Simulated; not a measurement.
# C2H4ClF2, a composed functional: a self-consistent calculation at fixed positions

Program: an electronic-structure code (development build), plane waves with its own PAW datasets. The cell is a crystal's, with a point defect. It was generated, and needn't be a real material.

## Input

Lengths are in Å, energies in eV and positions fractional. Keys for the starting density, mixing and convergence are left out.

```yaml
crystal:
  lattice:
    - [6.855058, 0.148998, 0.038102]
    - [0.091317, 4.128099, -0.085316]
    - [-1.561938, -0.132634, 4.738774]
  atoms:
    - { symbol: C, position: [0.191319, 0.859373, 0.350915] }
    - { symbol: C, position: [0.806775, 0.35354, 0.649992] }
    - { symbol: H, position: [0.148266, 0.610291, 0.292445] }
    - { symbol: H, position: [0.851347, 0.108291, 0.706752] }
    - { symbol: H, position: [0.26596, 0.892777, 0.572289] }
    - { symbol: H, position: [0.740051, 0.391326, 0.430262] }
    - { symbol: Cl, position: [0.634669, 0.494267, 0.827565] }
    - { symbol: F, position: [0.014427, 0.041417, 0.2651] }
    - { symbol: F, position: [0.984651, 0.543726, 0.739552] }
kpoints:
  mp_grid: { grid: [3, 5, 4], shift: [0.5, 0.0, 0.5] }
magnetization:
  spin_polarized: false
scf:
  occupations: { method: cold, width: 0.0558 }
  lower_state_search: "off"
hamiltonian:
  pseudopotentials: { kind: paw }
  xc: { exchange: { rpw86: 0.39, pbe: 0.61 }, correlation: pbe }
basis:
  ecutwfc: 420
```

## Result

- Free energy: -3273.4175 eV per cell, -363.7131 eV per atom (its zero depends on the PAW datasets)
- Energy extrapolated to zero smearing: -3273.4168 eV per cell
- Valence electrons: 33
- k-points at the start of the run: 30
- Spin: not polarised

Electrons near each atom are the smooth valence density's integral over a sphere (radii in Å: C 1.06, H 0.66, Cl 1.28, F 0.96). The spheres may overlap, only waves up to 11 Å⁻¹ are summed, and the values aren't ionic charges.

| Atom | Electrons |
|---|---|
| C 1 | 4.52 |
| C 2 | 4.68 |
| H 3 | 0.89 |
| H 4 | 0.90 |
| H 5 | 0.90 |
| H 6 | 0.91 |
| Cl 7 | 6.38 |
| F 8 | 6.80 |
| F 9 | 6.78 |

Long-wave Fourier components of the smooth valence density, as its integral over the cell times exp(-iG·r), in electrons:

| h k l | d, Å | Re | Im |
|---|---|---|---|
| 1 0 0 | 6.520 | 12.6 | 4.49 |
| 0 0 1 | 4.744 | -4.10 | 4.67 |
| 1 0 -1 | 4.558 | 5.76 | 4.92 |
| 0 1 0 | 4.122 | -4.66 | -0.10 |
| 1 1 0 | 3.531 | 8.06 | -7.10 |
| 1 -1 0 | 3.440 | -2.54 | -7.36 |
| 1 0 1 | 3.375 | -11.2 | -0.90 |
| 2 0 0 | 3.260 | 5.10 | -3.75 |
| 2 0 -1 | 3.180 | 4.69 | -1.46 |
| 0 1 -1 | 3.178 | -2.63 | 14.8 |
| 1 1 -1 | 3.153 | -2.96 | 9.78 |
| 0 1 1 | 3.050 | -1.22 | -14.4 |
| 1 -1 -1 | 2.970 | 0.04 | 9.43 |
| 1 -1 1 | 2.631 | 6.41 | -7.13 |

This state isn't known to be the ground state.
